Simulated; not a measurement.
# Pd4Sm4Ge4, a composed functional: a self-consistent calculation at fixed positions

Program: an electronic-structure code (development build), plane waves with its own PAW datasets. The cell is a known structure type with other elements put in, at an estimated volume. It was generated, and needn't be a real material.

## Input

Lengths are in Å, energies in eV and positions fractional. Keys for the starting density, mixing and convergence are left out.

```yaml
crystal:
  lattice:
    - [6.315541, 0.0, 0.0]
    - [0.0, 6.315541, 0.0]
    - [0.0, 0.0, 6.315541]
  atoms:
    - { symbol: Pd, position: [0.41819, 0.41819, 0.41819] }
    - { symbol: Pd, position: [0.08181, 0.58181, 0.91819] }
    - { symbol: Pd, position: [0.91819, 0.08181, 0.58181] }
    - { symbol: Pd, position: [0.58181, 0.91819, 0.08181] }
    - { symbol: Sm, position: [0.13207, 0.13207, 0.13207] }
    - { symbol: Sm, position: [0.36793, 0.86793, 0.63207] }
    - { symbol: Sm, position: [0.63207, 0.36793, 0.86793] }
    - { symbol: Sm, position: [0.86793, 0.63207, 0.36793] }
    - { symbol: Ge, position: [0.83351, 0.83351, 0.83351] }
    - { symbol: Ge, position: [0.66649, 0.16649, 0.33351] }
    - { symbol: Ge, position: [0.33351, 0.66649, 0.16649] }
    - { symbol: Ge, position: [0.16649, 0.33351, 0.66649] }
kpoints:
  mp_grid: { grid: [3, 3, 3], shift: [0.0, 0.0, 0.0] }
magnetization:
  spin_polarized: false
scf:
  occupations: { method: fermi_dirac }
  lower_state_search: standard
hamiltonian:
  pseudopotentials: { kind: paw }
  xc: { exchange: r2scan, correlation: pbesol }
basis:
  ecutwfc: 500
```

## Result

- Free energy: -78275.1167 eV per cell, -6522.9264 eV per atom (its zero depends on the PAW datasets)
- Energy extrapolated to zero smearing: -78274.8572 eV per cell
- Valence electrons: 192
- k-points at the start of the run: 4
- Spin: not polarised

Electrons near each atom are the smooth valence density's integral over a sphere (radii in Å: Pd 1.40, Sm 1.40, Ge 1.40). The spheres may overlap, only waves up to 11 Å⁻¹ are summed, and the values aren't ionic charges.

| Atom | Electrons |
|---|---|
| Pd 1 | 17.72 |
| Pd 2 | 17.72 |
| Pd 3 | 17.72 |
| Pd 4 | 17.72 |
| Sm 5 | 13.71 |
| Sm 6 | 13.71 |
| Sm 7 | 13.71 |
| Sm 8 | 13.71 |
| Ge 9 | 13.56 |
| Ge 10 | 13.56 |
| Ge 11 | 13.56 |
| Ge 12 | 13.56 |

Long-wave Fourier components of the smooth valence density, as the integral over the cell of the density times exp(-iG·r), in electrons:

| h k l | d, Å | Re | Im |
|---|---|---|---|
| 0 1 1 | 4.466 | 0.00 | 22.1 |
| 0 1 -1 | 4.466 | 0.00 | 22.1 |
| 1 0 1 | 4.466 | 0.00 | 22.1 |
| 1 0 -1 | 4.466 | 0.00 | -22.1 |
| 1 1 0 | 4.466 | 0.00 | 22.1 |
| 1 -1 0 | 4.466 | 0.00 | 22.1 |
| 1 1 1 | 3.646 | -17.2 | -5.20 |
| 1 1 -1 | 3.646 | -17.2 | 5.20 |
| 1 -1 1 | 3.646 | -17.2 | 5.20 |
| 1 -1 -1 | 3.646 | -17.2 | -5.20 |
| 0 0 2 | 3.158 | 1.94 | 0.00 |
| 0 2 0 | 3.158 | 1.94 | 0.00 |
| 2 0 0 | 3.158 | 1.94 | 0.00 |
| 0 1 2 | 2.824 | 0.00 | -38.9 |

This state isn't known to be the ground state. Spin polarisation was switched off, and a magnetic state may lie much lower.
